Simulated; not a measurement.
# Se8Rh3, PBE: a self-consistent calculation at fixed positions

Program: an electronic-structure code (development build), plane waves with its own PAW datasets. The cell is strained, with displaced atoms. It was generated, and needn't be a real material.

## Input

Lengths are in Å, energies in eV and positions fractional. Keys for the starting density, mixing and convergence are left out.

```yaml
crystal:
  lattice:
    - [4.157777, 2.398205, 3.354857]
    - [-4.137508, 2.379419, 3.343013]
    - [-0.006134, -4.768552, 3.342359]
  atoms:
    - { symbol: Se, position: [0.895384, 0.054085, 0.621645] }
    - { symbol: Se, position: [0.668377, 0.871772, 0.151636] }
    - { symbol: Se, position: [0.12709, 0.630626, 0.894671] }
    - { symbol: Se, position: [0.16291, 0.91431, 0.404025] }
    - { symbol: Se, position: [0.386816, 0.088949, 0.882684] }
    - { symbol: Se, position: [0.88532, 0.343236, 0.105641] }
    - { symbol: Rh, position: [0.456309, 0.467389, 0.002444] }
    - { symbol: Rh, position: [0.983687, 0.49769, 0.479823] }
    - { symbol: Rh, position: [0.494374, 0.045527, 0.49635] }
    - { symbol: Se, position: [0.384536, 0.429207, 0.404272] }
    - { symbol: Se, position: [0.648932, 0.612955, 0.604024] }
kpoints:
  mp_grid: { grid: [3, 3, 3], shift: [0.5, 0.0, 0.5] }
magnetization:
  spin_polarized: false
scf:
  occupations: { method: fermi_dirac }
  lower_state_search: "off"
hamiltonian:
  pseudopotentials: { kind: paw }
  xc: pbe
basis:
  ecutwfc: 420
```

## Result

- Free energy: -62960.5521 eV per cell, -5723.6866 eV per atom (its zero depends on the PAW datasets)
- Energy extrapolated to zero smearing: -62960.4824 eV per cell
- Valence electrons: 179
- k-points at the start of the run: 14
- Spin: not polarised

Electrons near each atom are the smooth valence density's integral over a sphere (radii in Å: Se 1.40, Rh 1.40). The spheres may overlap, only waves up to 11 Å⁻¹ are summed, and the values aren't ionic charges.

| Atom | Electrons |
|---|---|
| Se 1 | 15.24 |
| Se 2 | 14.95 |
| Se 3 | 15.15 |
| Se 4 | 15.55 |
| Se 5 | 15.18 |
| Se 6 | 14.99 |
| Rh 7 | 16.56 |
| Rh 8 | 16.57 |
| Rh 9 | 16.84 |
| Se 10 | 15.49 |
| Se 11 | 15.46 |

Long-wave Fourier components of the smooth valence density, as its integral over the cell times exp(-iG·r), in electrons:

| h k l | d, Å | Re | Im |
|---|---|---|---|
| 1 0 0 | 5.856 | -11.8 | -2.17 |
| 0 1 0 | 5.827 | -8.76 | -0.52 |
| 0 0 1 | 5.823 | -18.4 | -2.16 |
| 1 -1 0 | 4.148 | -5.91 | -2.72 |
| 1 0 -1 | 4.144 | -10.6 | -3.63 |
| 0 1 -1 | 4.128 | -10.4 | -7.20 |
| 1 0 1 | 4.114 | -4.53 | -1.54 |
| 1 1 0 | 4.113 | -9.30 | 6.15 |
| 0 1 1 | 4.110 | -14.0 | -0.44 |
| 1 -1 -1 | 3.381 | -15.3 | 6.77 |
| 1 -1 1 | 3.375 | 1.41 | 9.04 |
| 1 1 -1 | 3.373 | 3.72 | 5.44 |
| 1 1 1 | 3.347 | -2.70 | 7.65 |
| 2 0 0 | 2.928 | 22.8 | 11.0 |

This state isn't known to be the ground state.
